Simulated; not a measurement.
# Ho4Ru4, BLYP: a self-consistent calculation at fixed positions

Program: an electronic-structure code (development build), plane waves with its own PAW datasets. The cell is a known structure type with other elements put in, at an estimated volume. It was generated, and needn't be a real material.

## Input

Lengths are in Å, energies in eV and positions fractional. Keys for the starting density, mixing and convergence are left out.

```yaml
crystal:
  lattice:
    - [-3.347832, 3.347832, 3.347832]
    - [3.347832, -3.347832, 3.347832]
    - [3.347832, 3.347832, -3.347832]
  atoms:
    - { symbol: Ho, position: [0.0694, 0.0694, 0.0694] }
    - { symbol: Ho, position: [0.5, 0.0, 0.4306] }
    - { symbol: Ho, position: [0.4306, 0.5, 0.0] }
    - { symbol: Ho, position: [0.0, 0.4306, 0.5] }
    - { symbol: Ru, position: [0.588, 0.588, 0.588] }
    - { symbol: Ru, position: [0.5, 0.0, 0.912] }
    - { symbol: Ru, position: [0.912, 0.5, 0.0] }
    - { symbol: Ru, position: [0.0, 0.912, 0.5] }
kpoints:
  mp_grid: { grid: [4, 4, 4], shift: [0.0, 0.0, 0.0] }
magnetization:
  spin_polarized: false
scf:
  occupations: { method: gaussian, width: 0.1466 }
  lower_state_search: "off"
hamiltonian:
  pseudopotentials: { kind: paw }
  xc: blyp
basis:
  ecutwfc: 420
```

## Result

- Free energy: -68926.4803 eV per cell, -8615.8100 eV per atom (its zero depends on the PAW datasets)
- Energy extrapolated to zero smearing: -68925.9955 eV per cell
- Valence electrons: 148
- k-points at the start of the run: 8
- Spin: not polarised

Electrons near each atom are the smooth valence density's integral over a sphere (radii in Å: Ho 1.40, Ru 1.40). The spheres may overlap, only waves up to 11 Å⁻¹ are summed, and the values aren't ionic charges.

| Atom | Electrons |
|---|---|
| Ho 1 | 19.28 |
| Ho 2 | 19.28 |
| Ho 3 | 19.28 |
| Ho 4 | 19.28 |
| Ru 5 | 15.17 |
| Ru 6 | 15.17 |
| Ru 7 | 15.17 |
| Ru 8 | 15.17 |

Long-wave Fourier components of the smooth valence density, as its integral over the cell times exp(-iG·r), in electrons:

| h k l | d, Å | Re | Im |
|---|---|---|---|
| 0 0 1 | 4.734 | 0.00 | -0.91 |
| 0 1 0 | 4.734 | 0.00 | -0.91 |
| 0 1 -1 | 4.734 | 0.00 | 0.91 |
| 1 0 0 | 4.734 | 0.00 | -0.91 |
| 1 0 -1 | 4.734 | 0.00 | -0.91 |
| 1 -1 0 | 4.734 | 0.00 | 0.91 |
| 1 1 -1 | 3.348 | 16.7 | 0.00 |
| 1 -1 1 | 3.348 | 16.7 | 0.00 |
| 1 -1 -1 | 3.348 | 16.7 | 0.00 |
| 0 1 1 | 2.733 | -9.43 | -17.6 |
| 0 1 -2 | 2.733 | -9.43 | -17.6 |
| 0 2 -1 | 2.733 | 9.43 | -17.6 |
| 1 0 1 | 2.733 | -9.43 | -17.6 |
| 1 0 -2 | 2.733 | 9.43 | 17.6 |

This state isn't known to be the ground state.
